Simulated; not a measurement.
# O8S2Hg2, PBE with spin-orbit coupling: a self-consistent calculation at fixed positions

Program: an electronic-structure code (development build), plane waves with its own PAW datasets. The cell is a known structure type with other elements put in, at an estimated volume. It was generated, and needn't be a real material.

## Input

Lengths are in Å, energies in eV and positions fractional. Keys for the starting density, mixing and convergence are left out.

```yaml
crystal:
  lattice:
    - [4.704204, 0.0, 0.0]
    - [0.0, 4.72513, 0.0]
    - [0.0, 0.0, 6.56618]
  atoms:
    - { symbol: O, position: [0.36, 0.6703, 0.0] }
    - { symbol: O, position: [0.64, 0.1703, 0.5] }
    - { symbol: S, position: [0.6657, 0.7306, 0.0] }
    - { symbol: S, position: [0.3343, 0.2306, 0.5] }
    - { symbol: O, position: [0.7009, 0.0421, 0.0] }
    - { symbol: O, position: [0.2991, 0.5421, 0.5] }
    - { symbol: Hg, position: [0.14161, 0.25, 0.0] }
    - { symbol: Hg, position: [0.85839, 0.75, 0.5] }
    - { symbol: O, position: [0.8052, 0.6013, 0.1798] }
    - { symbol: O, position: [0.8052, 0.6013, 0.8202] }
    - { symbol: O, position: [0.1948, 0.1013, 0.6798] }
    - { symbol: O, position: [0.1948, 0.1013, 0.3202] }
kpoints:
  mp_grid: { grid: [4, 4, 3], shift: [0.0, 0.0, 0.5] }
magnetization:
  noncollinear: true
  spin_orbit: true
scf:
  occupations: { method: gaussian, width: 0.2045 }
hamiltonian:
  pseudopotentials: { kind: paw_fr }
  xc: pbe
basis:
  ecutwfc: 420
```

## Result

- Free energy: -34043.1671 eV per cell, -2836.9306 eV per atom (its zero depends on the PAW datasets)
- Energy extrapolated to zero smearing: -34043.1671 eV per cell
- Valence electrons: 100
- k-points at the start of the run: 18
- Spin: spinor wavefunctions, with every site's spin moment under 0.01 μB

Electrons near each atom are the smooth valence density's integral over a sphere (radii in Å: O 0.95, S 1.32, Hg 1.40). The spheres may overlap, only waves up to 11 Å⁻¹ are summed, and the values aren't ionic charges.

| Atom | Electrons |
|---|---|
| O 1 | 5.95 |
| O 2 | 5.95 |
| S 3 | 10.18 |
| S 4 | 10.18 |
| O 5 | 5.92 |
| O 6 | 5.92 |
| Hg 7 | 18.44 |
| Hg 8 | 18.44 |
| O 9 | 5.94 |
| O 10 | 5.94 |
| O 11 | 5.94 |
| O 12 | 5.94 |

Long-wave Fourier components of the smooth valence density, as its integral over the cell times exp(-iG·r), in electrons:

| h k l | d, Å | Re | Im |
|---|---|---|---|
| 1 0 0 | 4.704 | 13.5 | 0.00 |
| 0 1 1 | 3.835 | -2.79 | -11.7 |
| 0 1 -1 | 3.835 | -2.79 | -11.7 |
| 1 0 1 | 3.824 | 0.00 | -7.37 |
| 1 0 -1 | 3.824 | 0.00 | -7.37 |
| 1 1 0 | 3.334 | -27.2 | -2.66 |
| 1 -1 0 | 3.334 | 27.2 | -2.66 |
| 0 0 2 | 3.283 | 38.6 | 0.00 |
| 1 1 1 | 2.973 | -1.73 | -20.5 |
| 1 1 -1 | 2.973 | -1.73 | -20.5 |
| 1 -1 1 | 2.973 | -1.73 | 20.5 |
| 1 -1 -1 | 2.973 | -1.73 | 20.5 |
| 1 0 2 | 2.692 | 1.09 | 0.00 |
| 1 0 -2 | 2.692 | 1.09 | 0.00 |

This state isn't known to be the ground state.
